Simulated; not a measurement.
# Sr2Ag2As, a composed functional: a self-consistent calculation at fixed positions

Program: an electronic-structure code (development build), plane waves with its own PAW datasets. The cell is a crystal's, with a point defect. It was generated, and needn't be a real material.

## Input

Lengths are in Å, energies in eV and positions fractional. Keys for the starting density, mixing and convergence are left out.

```yaml
crystal:
  lattice:
    - [4.624893, -0.014954, 0.043582]
    - [-2.325397, 3.977847, -0.011428]
    - [0.079783, 0.021906, 8.481847]
  atoms:
    - { symbol: Sr, position: [0.897059, 0.912238, 0.005136] }
    - { symbol: Sr, position: [0.996272, 0.105532, 0.510383] }
    - { symbol: Ag, position: [0.413012, 0.70544, 0.750629] }
    - { symbol: Ag, position: [0.661133, 0.285484, 0.260139] }
    - { symbol: As, position: [0.73936, 0.293931, 0.718518] }
kpoints:
  mp_grid: { grid: [5, 5, 2], shift: [0.5, 0.0, 0.0] }
magnetization:
  spin_polarized: false
scf:
  occupations: { method: fermi_dirac }
  lower_state_search: "off"
hamiltonian:
  pseudopotentials: { kind: paw }
  xc: { exchange: r2scan, correlation: pbesol }
basis:
  ecutwfc: 500
```

## Result

- Free energy: -27219.4474 eV per cell, -5443.8895 eV per atom (its zero depends on the PAW datasets)
- Energy extrapolated to zero smearing: -27219.4156 eV per cell
- Valence electrons: 73
- k-points at the start of the run: 26
- Spin: not polarised

Electrons near each atom are the smooth valence density's integral over a sphere (radii in Å: Sr 1.40, Ag 1.40, As 1.40). The spheres may overlap, only waves up to 11 Å⁻¹ are summed, and the values aren't ionic charges.

| Atom | Electrons |
|---|---|
| Sr 1 | 7.97 |
| Sr 2 | 8.17 |
| Ag 3 | 18.22 |
| Ag 4 | 18.02 |
| As 5 | 14.34 |

Long-wave Fourier components of the smooth valence density, as its integral over the cell times exp(-iG·r), in electrons:

| h k l | d, Å | Re | Im |
|---|---|---|---|
| 0 0 1 | 8.481 | -3.88 | 14.2 |
| 0 0 2 | 4.240 | -29.3 | -3.88 |
| 1 -1 0 | 4.008 | -15.1 | 4.33 |
| 1 0 0 | 3.985 | -10.6 | 20.7 |
| 0 1 0 | 3.970 | -0.77 | -12.3 |
| 1 -1 1 | 3.643 | -16.3 | -5.54 |
| 1 0 1 | 3.633 | 7.76 | -4.92 |
| 1 -1 -1 | 3.604 | 24.1 | 2.39 |
| 0 1 1 | 3.603 | -15.3 | 5.81 |
| 0 1 -1 | 3.588 | 17.5 | 13.1 |
| 1 0 -1 | 3.580 | -8.89 | 5.27 |
| 1 -1 2 | 2.933 | 28.7 | 4.71 |
| 1 0 2 | 2.932 | 28.6 | -11.8 |
| 0 1 2 | 2.906 | 13.4 | 8.35 |

This state isn't known to be the ground state.
